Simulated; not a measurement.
# SrCd2, a composed functional: a self-consistent calculation at fixed positions

Program: an electronic-structure code (development build), plane waves with its own PAW datasets. The cell is a known structure type with other elements put in, at an estimated volume. It was generated, and needn't be a real material.

## Input

Lengths are in Å, energies in eV and positions fractional. Keys for the starting density, mixing and convergence are left out.

```yaml
crystal:
  lattice:
    - [2.506433, 4.341265, 0.0]
    - [-2.506433, 4.341265, 0.0]
    - [0.0, 0.0, 3.52587]
  atoms:
    - { symbol: Sr, position: [0.0, 0.0, 0.0] }
    - { symbol: Cd, position: [0.3333, 0.3334, 0.5] }
    - { symbol: Cd, position: [0.6666, 0.6667, 0.5] }
kpoints:
  mp_grid: { grid: [3, 3, 3], shift: [0, 0, 0] }
magnetization:
  spin_polarized: false
scf:
  occupations: { method: methfessel_paxton, width: 0.0991 }
hamiltonian:
  pseudopotentials: { kind: paw }
  xc:
    exchange: pbe
    correlation: pbe
    exx: [{ coeff: 0.332, omega: 1.089 }, { coeff: 0.13 }]
basis:
  ecutwfc: 420
```

## Result

The hybrid ran on the mesh above. Its free energy and density were then corrected to a 4×4×5 mesh, by adding the change that a PBE run showed between the two meshes.

- Free energy: -20064.9703 eV per cell, -6688.3234 eV per atom (its zero depends on the PAW datasets)
- Valence electrons: 50
- k-points at the start of the run: 8
- Spin: not polarised

Electrons near each atom are the smooth valence density's integral over a sphere (radii in Å: Sr 1.40, Cd 1.40). The spheres may overlap, only waves up to 11 Å⁻¹ are summed, and the values aren't ionic charges.

| Atom | Electrons |
|---|---|
| Sr 1 | 8.08 |
| Cd 2 | 18.83 |
| Cd 3 | 18.83 |

Long-wave Fourier components of the smooth valence density, as the integral over the cell of the density times exp(-iG·r), in electrons:

| h k l | d, Å | Re | Im |
|---|---|---|---|
| 0 1 0 | 4.341 | -9.84 | 0.01 |
| 1 0 0 | 4.341 | -9.84 | -0.01 |
| 1 1 0 | 4.341 | -9.83 | 0.00 |
| 0 0 1 | 3.526 | -24.3 | 0.00 |
| 0 1 1 | 2.737 | 16.7 | 0.00 |
| 0 1 -1 | 2.737 | 16.7 | 0.00 |
| 1 0 1 | 2.737 | 16.7 | 0.00 |
| 1 0 -1 | 2.737 | 16.7 | 0.00 |
| 1 1 1 | 2.737 | 16.7 | 0.00 |
| 1 1 -1 | 2.737 | 16.7 | 0.00 |
| 1 -1 0 | 2.506 | 26.9 | 0.01 |
| 1 2 0 | 2.506 | 26.9 | -0.01 |
| 2 1 0 | 2.506 | 26.9 | 0.01 |
| 0 2 0 | 2.171 | -7.29 | 0.01 |

This state isn't known to be the ground state.
